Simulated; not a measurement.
# Yb2Zn2Cr2, HSE06: a self-consistent calculation at fixed positions

Program: an electronic-structure code (development build), plane waves with its own PAW datasets. The cell is a known structure type with other elements put in, at an estimated volume. It was generated, and needn't be a real material.

## Input

Lengths are in Å, energies in eV and positions fractional. Keys for the starting density, mixing and convergence are left out.

```yaml
crystal:
  lattice:
    - [2.12256, 3.67638, 0.0]
    - [-2.12256, 3.67638, 0.0]
    - [0.0, 0.0, 6.826526]
  atoms:
    - { symbol: Yb, position: [0.0, 0.0, 0.25], spin: 1.0 }
    - { symbol: Yb, position: [0.0, 0.0, 0.75], spin: 1.0 }
    - { symbol: Zn, position: [0.3333, 0.3334, 0.0619] }
    - { symbol: Zn, position: [0.6666, 0.6667, 0.5619] }
    - { symbol: Cr, position: [0.3333, 0.3334, 0.4778], spin: 3.0 }
    - { symbol: Cr, position: [0.6666, 0.6667, 0.9778], spin: 3.0 }
kpoints:
  mp_grid: { grid: [3, 3, 2], shift: [0, 0, 0] }
magnetization:
  spin_polarized: true
scf:
  occupations: { method: fermi_dirac }
hamiltonian:
  pseudopotentials: { kind: paw }
  xc: hse06
basis:
  ecutwfc: 420
```

## Result

The hybrid ran on the mesh above. Its free energy and density were then corrected to a 5×5×3 mesh, by adding the change that a PBE run showed between the two meshes.

- Free energy: -40976.5882 eV per cell, -6829.4314 eV per atom (its zero depends on the PAW datasets)
- Valence electrons: 100
- k-points at the start of the run: 8
- Spin: collinear
- Total spin moment of the cell: about 8.0 μB

Electrons near each atom are the smooth valence density's integral over a sphere (radii in Å: Yb 1.40, Zn 1.40, Cr 1.40). The spheres may overlap, only waves up to 11 Å⁻¹ are summed, and the values aren't ionic charges. The spin moments are the program's own, from other spheres that don't overlap.

| Atom | Electrons | Spin moment, μB |
|---|---|---|
| Yb 1 | 22.03 | 0.80 |
| Yb 2 | 22.03 | 0.80 |
| Zn 3 | 11.69 | -0.10 |
| Zn 4 | 11.69 | -0.10 |
| Cr 5 | 13.36 | 3.50 |
| Cr 6 | 13.36 | 3.50 |

Long-wave Fourier components of the smooth valence density, as its integral over the cell times exp(-iG·r), in electrons:

| h k l | d, Å | Re | Im |
|---|---|---|---|
| 0 1 0 | 3.676 | 16.3 | 0.01 |
| 1 0 0 | 3.676 | 16.3 | -0.01 |
| 1 1 0 | 3.676 | 16.3 | 0.00 |
| 0 0 2 | 3.413 | -2.32 | -7.15 |
| 0 1 1 | 3.237 | -8.16 | 2.76 |
| 0 1 -1 | 3.237 | 8.16 | 2.75 |
| 1 0 1 | 3.237 | -8.16 | 2.75 |
| 1 0 -1 | 3.237 | 8.16 | 2.76 |
| 1 1 1 | 3.237 | 8.17 | -2.75 |
| 1 1 -1 | 3.237 | -8.17 | -2.75 |
| 0 1 2 | 2.501 | -41.9 | 3.01 |
| 0 1 -2 | 2.501 | -41.9 | -3.00 |
| 1 0 2 | 2.501 | -41.9 | 3.00 |
| 1 0 -2 | 2.501 | -41.9 | -3.01 |

This state isn't known to be the ground state.
